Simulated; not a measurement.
# Ni2Te2, a composed functional: a self-consistent calculation at fixed positions

Program: an electronic-structure code (development build), plane waves with its own PAW datasets. The cell matches entry 1538627 of the Crystallography Open Database, at 0.979 times its volume per atom.

## Input

Lengths are in Å, energies in eV and positions fractional. Keys for the starting density, mixing and convergence are left out.

```yaml
crystal:
  lattice:
    - [1.975878, 3.422319, 0.0]
    - [-1.975878, 3.422319, 0.0]
    - [0.0, 0.0, 5.34182]
  atoms:
    - { symbol: Ni, position: [0.0, 0.0, 0.0] }
    - { symbol: Ni, position: [0.0, 0.0, 0.5] }
    - { symbol: Te, position: [0.3333, 0.3334, 0.25] }
    - { symbol: Te, position: [0.6666, 0.6667, 0.75] }
kpoints:
  mp_grid: { grid: [3, 3, 2], shift: [0, 0, 0] }
magnetization:
  spin_polarized: false
scf:
  occupations: { method: fermi_dirac, width: 0.0136 }
hamiltonian:
  pseudopotentials: { kind: paw }
  xc:
    exchange: pbe
    correlation: pbe
    exx: { coeff: 0.374, omega: 0.2 }
basis:
  ecutwfc: 420
```

## Result

The hybrid ran on the mesh above. Its free energy and density were then corrected to a 5×5×4 mesh, by adding the change that a PBE run showed between the two meshes.

- Free energy: -25647.4755 eV per cell, -6411.8689 eV per atom (its zero depends on the PAW datasets)
- Valence electrons: 68
- k-points at the start of the run: 8
- Spin: not polarised

Electrons near each atom are the smooth valence density's integral over a sphere (radii in Å: Ni 1.38, Te 1.40). The spheres may overlap, only waves up to 11 Å⁻¹ are summed, and the values aren't ionic charges.

| Atom | Electrons |
|---|---|
| Ni 1 | 17.86 |
| Ni 2 | 17.86 |
| Te 3 | 14.15 |
| Te 4 | 14.15 |

Long-wave Fourier components of the smooth valence density, as its integral over the cell times exp(-iG·r), in electrons:

| h k l | d, Å | Re | Im |
|---|---|---|---|
| 0 1 0 | 3.422 | 18.7 | 0.00 |
| 1 0 0 | 3.422 | 18.7 | 0.00 |
| 1 1 0 | 3.422 | 18.7 | 0.00 |
| 0 1 1 | 2.882 | -15.6 | 0.01 |
| 0 1 -1 | 2.882 | 15.6 | -0.01 |
| 1 0 1 | 2.882 | -15.6 | -0.01 |
| 1 0 -1 | 2.882 | 15.6 | 0.01 |
| 1 1 1 | 2.882 | 15.6 | 0.00 |
| 1 1 -1 | 2.882 | -15.6 | 0.00 |
| 0 0 2 | 2.671 | 9.06 | 0.00 |
| 0 1 2 | 2.106 | 28.4 | 0.00 |
| 0 1 -2 | 2.106 | 28.4 | 0.00 |
| 1 0 2 | 2.106 | 28.4 | 0.00 |
| 1 0 -2 | 2.106 | 28.4 | 0.00 |

This state isn't known to be the ground state.
